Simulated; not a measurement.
# ILiPbSiS4, PBE: a self-consistent calculation at fixed positions

Program: an electronic-structure code (development build), plane waves with its own PAW datasets. The cell is a crystal's, with a point defect. It was generated, and needn't be a real material.

## Input

Lengths are in Å, energies in eV and positions fractional. Keys for the starting density, mixing and convergence are left out.

```yaml
crystal:
  lattice:
    - [-3.535925, 3.621561, 4.094278]
    - [3.389117, -3.507624, 3.876405]
    - [3.528511, 3.50021, -3.999075]
  atoms:
    - { symbol: I, position: [0.762151, 0.253304, 0.528458] }
    - { symbol: Li, position: [0.260381, 0.702045, 0.437551] }
    - { symbol: Pb, position: [0.494437, 0.539736, 0.989956] }
    - { symbol: Si, position: [0.994357, 0.964676, 0.018453] }
    - { symbol: S, position: [0.334994, 0.304685, 0.39905] }
    - { symbol: S, position: [0.707755, 0.112436, 0.042709] }
    - { symbol: S, position: [0.974134, 0.99455, 0.587653] }
    - { symbol: S, position: [0.009161, 0.662987, 0.004022] }
kpoints:
  mp_grid: { grid: [4, 4, 4], shift: [0.5, 0.0, 0.5] }
magnetization:
  spin_polarized: false
scf:
  occupations: { method: gaussian, width: 0.0128 }
  lower_state_search: "off"
hamiltonian:
  pseudopotentials: { kind: paw }
  xc: pbe
basis:
  ecutwfc: 420
```

## Result

- Free energy: -23867.2205 eV per cell, -2983.4026 eV per atom (its zero depends on the PAW datasets)
- Energy extrapolated to zero smearing: -23867.2205 eV per cell
- Valence electrons: 62
- k-points at the start of the run: 32
- Spin: not polarised

Electrons near each atom are the smooth valence density's integral over a sphere (radii in Å: I 1.40, Li 1.40, Pb 1.40, Si 1.40, S 1.32). The spheres may overlap, only waves up to 11 Å⁻¹ are summed, and the values aren't ionic charges.

| Atom | Electrons |
|---|---|
| I 1 | 15.16 |
| Li 2 | 2.45 |
| Pb 3 | 11.74 |
| Si 4 | 3.92 |
| S 5 | 5.34 |
| S 6 | 5.26 |
| S 7 | 5.24 |
| S 8 | 5.69 |

Long-wave Fourier components of the smooth valence density, as its integral over the cell times exp(-iG·r), in electrons:

| h k l | d, Å | Re | Im |
|---|---|---|---|
| 1 0 0 | 5.382 | -1.88 | 12.4 |
| 1 0 -1 | 5.317 | -2.87 | -8.40 |
| 0 1 -1 | 5.237 | -8.72 | 17.6 |
| 0 1 0 | 5.130 | -4.78 | -11.7 |
| 1 -1 0 | 4.963 | -0.57 | 2.72 |
| 0 0 1 | 4.957 | -1.18 | 0.27 |
| 1 1 -1 | 3.982 | -7.23 | -1.91 |
| 1 -1 1 | 3.560 | 12.3 | -0.39 |
| 1 -1 -1 | 3.457 | 12.5 | 0.47 |
| 2 0 -1 | 3.177 | 19.8 | -7.72 |
| 1 1 -2 | 3.115 | 20.3 | 9.82 |
| 1 1 0 | 3.094 | 21.2 | 5.77 |
| 0 2 -1 | 3.040 | 17.2 | -10.6 |
| 2 -1 0 | 2.985 | -8.31 | -16.8 |

This state isn't known to be the ground state.
